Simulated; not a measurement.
# Ge3Au3Mn3, PBE: a self-consistent calculation at fixed positions

Program: an electronic-structure code (development build), plane waves with its own PAW datasets. The cell is a known structure type with other elements put in, then strained and with its atoms displaced. It was generated, and needn't be a real material.

## Input

Lengths are in Å, energies in eV and positions fractional. Keys for the starting density, mixing and convergence are left out.

```yaml
crystal:
  lattice:
    - [3.534947, 5.93767, 0.150283]
    - [-3.355405, 5.834011, 0.048086]
    - [0.055062, 0.061706, 3.632804]
  atoms:
    - { symbol: Ge, position: [0.329711, 0.343836, 0.001904] }
    - { symbol: Ge, position: [0.667576, 0.659959, 0.995544] }
    - { symbol: Ge, position: [0.991558, 0.998483, 0.504773] }
    - { symbol: Au, position: [0.269858, 0.730484, 0.996608] }
    - { symbol: Au, position: [0.74611, 0.999489, 0.016657] }
    - { symbol: Au, position: [0.000218, 0.255021, 0.996914] }
    - { symbol: Mn, position: [0.592973, 0.402817, 0.526554] }
    - { symbol: Mn, position: [0.403133, 0.000796, 0.517355] }
    - { symbol: Mn, position: [0.989846, 0.598484, 0.505705] }
kpoints:
  mp_grid: { grid: [3, 3, 5], shift: [0.5, 0.5, 0.0] }
magnetization:
  spin_polarized: false
scf:
  occupations: { method: fermi_dirac }
  lower_state_search: "off"
hamiltonian:
  pseudopotentials: { kind: paw }
  xc: pbe
basis:
  ecutwfc: 420
```

## Result

- Free energy: -64024.6841 eV per cell, -7113.8538 eV per atom (its zero depends on the PAW datasets)
- Energy extrapolated to zero smearing: -64024.4154 eV per cell
- Valence electrons: 144
- k-points at the start of the run: 23
- Spin: not polarised

Electrons near each atom are the smooth valence density's integral over a sphere (radii in Å: Ge 1.40, Au 1.40, Mn 1.40). The spheres may overlap, only waves up to 11 Å⁻¹ are summed, and the values aren't ionic charges.

| Atom | Electrons |
|---|---|
| Ge 1 | 13.12 |
| Ge 2 | 13.11 |
| Ge 3 | 13.41 |
| Au 4 | 18.05 |
| Au 5 | 18.06 |
| Au 6 | 18.05 |
| Mn 7 | 14.23 |
| Mn 8 | 14.11 |
| Mn 9 | 14.19 |

Long-wave Fourier components of the smooth valence density, as its integral over the cell times exp(-iG·r), in electrons:

| h k l | d, Å | Re | Im |
|---|---|---|---|
| 1 0 0 | 6.021 | 5.57 | 1.25 |
| 1 1 0 | 5.881 | 7.32 | 0.60 |
| 0 1 0 | 5.867 | 4.30 | 0.24 |
| 0 0 1 | 3.630 | 16.6 | 3.25 |
| 2 1 0 | 3.451 | 0.40 | -3.57 |
| 1 -1 0 | 3.443 | 3.98 | 6.10 |
| 1 2 0 | 3.365 | 2.08 | 3.70 |
| 1 0 1 | 3.169 | -1.50 | -2.66 |
| 1 1 1 | 3.136 | 1.87 | 0.46 |
| 0 1 -1 | 3.099 | -4.23 | 1.57 |
| 0 1 1 | 3.075 | -3.34 | -1.80 |
| 1 0 -1 | 3.052 | -3.19 | 0.60 |
| 1 1 -1 | 3.044 | -2.68 | -1.53 |
| 2 0 0 | 3.010 | 6.13 | 4.69 |

This state isn't known to be the ground state.
